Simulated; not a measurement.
# Ru, r2SCAN: a self-consistent calculation at fixed positions

Program: an electronic-structure code (development build), plane waves with its own PAW datasets. The system is an isolated atom, molecule or cluster in a periodic box.

## Input

Lengths are in Å, energies in eV and positions fractional. Keys for the starting density, mixing and convergence are left out.

```yaml
crystal:
  lattice:
    - [10.711429, 0.0, 0.0]
    - [0.0, 10.912524, 0.0]
    - [0.0, 0.0, 10.852677]
  atoms:
    - { symbol: Ru, position: [0.5, 0.5, 0.5], spin: 4.0 }
kpoints:
  mp_grid: { grid: [1, 1, 1], shift: [0.0, 0.0, 0.0] }
magnetization:
  spin_polarized: true
scf:
  occupations: { method: gaussian, width: 0.0331 }
hamiltonian:
  pseudopotentials: { kind: paw }
  xc: r2scan
basis:
  ecutwfc: 500
```

## Result

- Free energy: -5884.4105 eV per cell, -5884.4105 eV per atom (its zero depends on the PAW datasets)
- Energy extrapolated to zero smearing: -5884.4105 eV per cell
- Valence electrons: 16
- k-points at the start of the run: 1 (the crystal's symmetry wasn't imposed)
- Spin: collinear
- Total spin moment of the cell: about 4.0 μB

Electrons near each atom are the smooth valence density's integral over a sphere (radii in Å: Ru 1.40). The spheres may overlap, only waves up to 11 Å⁻¹ are summed, and the values aren't ionic charges. The spin moments are the program's own, from other spheres that don't overlap.

| Atom | Electrons | Spin moment, μB |
|---|---|---|
| Ru 1 | 14.48 | 4.00 |

Long-wave Fourier components of the smooth valence density, as its integral over the cell times exp(-iG·r), in electrons:

| h k l | d, Å | Re | Im |
|---|---|---|---|
| 0 1 0 | 10.912 | -15.3 | 0.00 |
| 0 0 1 | 10.853 | -15.3 | 0.00 |
| 1 0 0 | 10.711 | -15.3 | 0.00 |
| 0 1 1 | 7.695 | 14.6 | 0.00 |
| 0 1 -1 | 7.695 | 14.6 | 0.00 |
| 1 1 0 | 7.644 | 14.6 | 0.00 |
| 1 -1 0 | 7.644 | 14.6 | 0.00 |
| 1 0 1 | 7.624 | 14.6 | 0.00 |
| 1 0 -1 | 7.624 | 14.6 | 0.00 |
| 1 1 1 | 6.250 | -14.0 | 0.00 |
| 1 1 -1 | 6.250 | -14.0 | 0.00 |
| 1 -1 1 | 6.250 | -14.0 | 0.00 |
| 1 -1 -1 | 6.250 | -14.0 | 0.00 |
| 0 2 0 | 5.456 | 13.5 | 0.00 |

This state isn't known to be the ground state.
